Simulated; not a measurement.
# Ir4Zr4Si4, a composed functional: a self-consistent calculation at fixed positions

Program: an electronic-structure code (development build), plane waves with its own PAW datasets. The cell is a known structure type with other elements put in, at an estimated volume. It was generated, and needn't be a real material.

## Input

Lengths are in Å, energies in eV and positions fractional. Keys for the starting density, mixing and convergence are left out.

```yaml
crystal:
  lattice:
    - [6.616351, 0.0, 0.0]
    - [0.0, 3.913145, 0.0]
    - [0.0, 0.0, 7.561616]
  atoms:
    - { symbol: Ir, position: [0.14563, 0.25, 0.0638] }
    - { symbol: Ir, position: [0.35437, 0.75, 0.5638] }
    - { symbol: Ir, position: [0.64563, 0.25, 0.4362] }
    - { symbol: Ir, position: [0.85437, 0.75, 0.9362] }
    - { symbol: Zr, position: [0.02422, 0.25, 0.67823] }
    - { symbol: Zr, position: [0.47578, 0.75, 0.17823] }
    - { symbol: Zr, position: [0.52422, 0.25, 0.82177] }
    - { symbol: Zr, position: [0.97578, 0.75, 0.32177] }
    - { symbol: Si, position: [0.26297, 0.25, 0.37804] }
    - { symbol: Si, position: [0.23703, 0.75, 0.87804] }
    - { symbol: Si, position: [0.76297, 0.25, 0.12196] }
    - { symbol: Si, position: [0.73703, 0.75, 0.62196] }
kpoints:
  mp_grid: { grid: [3, 5, 3], shift: [0.5, 0.5, 0.5] }
magnetization:
  spin_polarized: false
scf:
  occupations: { method: methfessel_paxton, width: 0.0351 }
  lower_state_search: "off"
hamiltonian:
  pseudopotentials: { kind: paw }
  xc: { exchange: r2scan, correlation: pbesol }
basis:
  ecutwfc: 500
```

## Result

- Free energy: -67234.0439 eV per cell, -5602.8370 eV per atom (its zero depends on the PAW datasets)
- Energy extrapolated to zero smearing: -67234.0438 eV per cell
- Valence electrons: 132
- k-points at the start of the run: 12
- Spin: not polarised

Electrons near each atom are the smooth valence density's integral over a sphere (radii in Å: Ir 1.40, Zr 1.40, Si 1.40). The spheres may overlap, only waves up to 11 Å⁻¹ are summed, and the values aren't ionic charges.

| Atom | Electrons |
|---|---|
| Ir 1 | 16.20 |
| Ir 2 | 16.20 |
| Ir 3 | 16.20 |
| Ir 4 | 16.20 |
| Zr 5 | 10.04 |
| Zr 6 | 10.04 |
| Zr 7 | 10.04 |
| Zr 8 | 10.04 |
| Si 9 | 3.93 |
| Si 10 | 3.93 |
| Si 11 | 3.93 |
| Si 12 | 3.93 |

Long-wave Fourier components of the smooth valence density, as its integral over the cell times exp(-iG·r), in electrons:

| h k l | d, Å | Re | Im |
|---|---|---|---|
| 1 0 1 | 4.979 | 16.3 | 0.00 |
| 1 0 -1 | 4.979 | 16.3 | 0.00 |
| 0 0 2 | 3.781 | 15.4 | 0.00 |
| 0 1 1 | 3.475 | 2.65 | 0.00 |
| 0 1 -1 | 3.475 | -2.65 | 0.00 |
| 2 0 0 | 3.308 | 8.11 | 0.00 |
| 1 0 2 | 3.283 | -22.4 | 0.00 |
| 1 0 -2 | 3.283 | 22.4 | 0.00 |
| 1 1 1 | 3.077 | -24.9 | 0.00 |
| 1 1 -1 | 3.077 | -24.9 | 0.00 |
| 1 -1 1 | 3.077 | 24.9 | 0.00 |
| 1 -1 -1 | 3.077 | 24.9 | 0.00 |
| 2 0 1 | 3.031 | -8.34 | 0.00 |
| 2 0 -1 | 3.031 | 8.34 | 0.00 |

This state isn't known to be the ground state.
